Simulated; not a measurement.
# La4O4Cd2Se4, r2SCAN: a self-consistent calculation at fixed positions

Program: an electronic-structure code (development build), plane waves with its own PAW datasets. The cell is a known structure type with other elements put in, at an estimated volume. It was generated, and needn't be a real material.

## Input

Lengths are in Å, energies in eV and positions fractional. Keys for the starting density, mixing and convergence are left out.

```yaml
crystal:
  lattice:
    - [4.112342, 0.0, 0.0]
    - [0.0, 4.112342, 0.0]
    - [0.0, 0.0, 18.918335]
  atoms:
    - { symbol: La, position: [0.5, 0.0, 0.18464] }
    - { symbol: La, position: [0.5, 0.0, 0.68464] }
    - { symbol: La, position: [0.0, 0.5, 0.31536] }
    - { symbol: La, position: [0.0, 0.5, 0.81536] }
    - { symbol: O, position: [0.0, 0.0, 0.24891] }
    - { symbol: O, position: [0.5, 0.5, 0.74891] }
    - { symbol: O, position: [0.5, 0.5, 0.25109] }
    - { symbol: O, position: [0.0, 0.0, 0.75109] }
    - { symbol: Cd, position: [0.0, 0.0, 0.0] }
    - { symbol: Cd, position: [0.5, 0.5, 0.5] }
    - { symbol: Se, position: [0.0, 0.5, 0.59314] }
    - { symbol: Se, position: [0.0, 0.5, 0.09314] }
    - { symbol: Se, position: [0.5, 0.0, 0.90686] }
    - { symbol: Se, position: [0.5, 0.0, 0.40686] }
kpoints:
  mp_grid: { grid: [5, 5, 1], shift: [0.5, 0.5, 0.5] }
magnetization:
  spin_polarized: false
scf:
  occupations: { method: fermi_dirac, width: 0.0121 }
  lower_state_search: "off"
hamiltonian:
  pseudopotentials: { kind: paw }
  xc: r2scan
basis:
  ecutwfc: 500
```

## Result

- Free energy: -65808.6512 eV per cell, -4700.6179 eV per atom (its zero depends on the PAW datasets)
- Energy extrapolated to zero smearing: -65808.6512 eV per cell
- Valence electrons: 172
- k-points at the start of the run: 6
- Spin: not polarised

Electrons near each atom are the smooth valence density's integral over a sphere (radii in Å: La 1.40, O 0.95, Cd 1.40, Se 1.40). The spheres may overlap, only waves up to 11 Å⁻¹ are summed, and the values aren't ionic charges.

| Atom | Electrons |
|---|---|
| La 1 | 8.19 |
| La 2 | 8.19 |
| La 3 | 8.19 |
| La 4 | 8.19 |
| O 5 | 5.73 |
| O 6 | 5.73 |
| O 7 | 5.73 |
| O 8 | 5.73 |
| Cd 9 | 18.67 |
| Cd 10 | 18.67 |
| Se 11 | 15.05 |
| Se 12 | 15.05 |
| Se 13 | 15.05 |
| Se 14 | 15.05 |

Long-wave Fourier components of the smooth valence density, as its integral over the cell times exp(-iG·r), in electrons:

| h k l | d, Å | Re | Im |
|---|---|---|---|
| 0 0 2 | 9.459 | 12.0 | 0.00 |
| 0 0 4 | 4.730 | 15.7 | 0.00 |
| 0 1 1 | 4.019 | 31.3 | 0.00 |
| 0 1 -1 | 4.019 | 31.3 | 0.00 |
| 1 0 1 | 4.019 | 31.3 | 0.00 |
| 1 0 -1 | 4.019 | 31.3 | 0.00 |
| 0 1 2 | 3.771 | 0.00 | 29.8 |
| 0 1 -2 | 3.771 | 0.00 | -29.8 |
| 1 0 2 | 3.771 | 0.00 | -29.8 |
| 1 0 -2 | 3.771 | 0.00 | 29.8 |
| 0 1 3 | 3.445 | 28.8 | 0.00 |
| 0 1 -3 | 3.445 | 28.8 | 0.00 |
| 1 0 3 | 3.445 | 28.8 | 0.00 |
| 1 0 -3 | 3.445 | 28.8 | 0.00 |

This state isn't known to be the ground state.
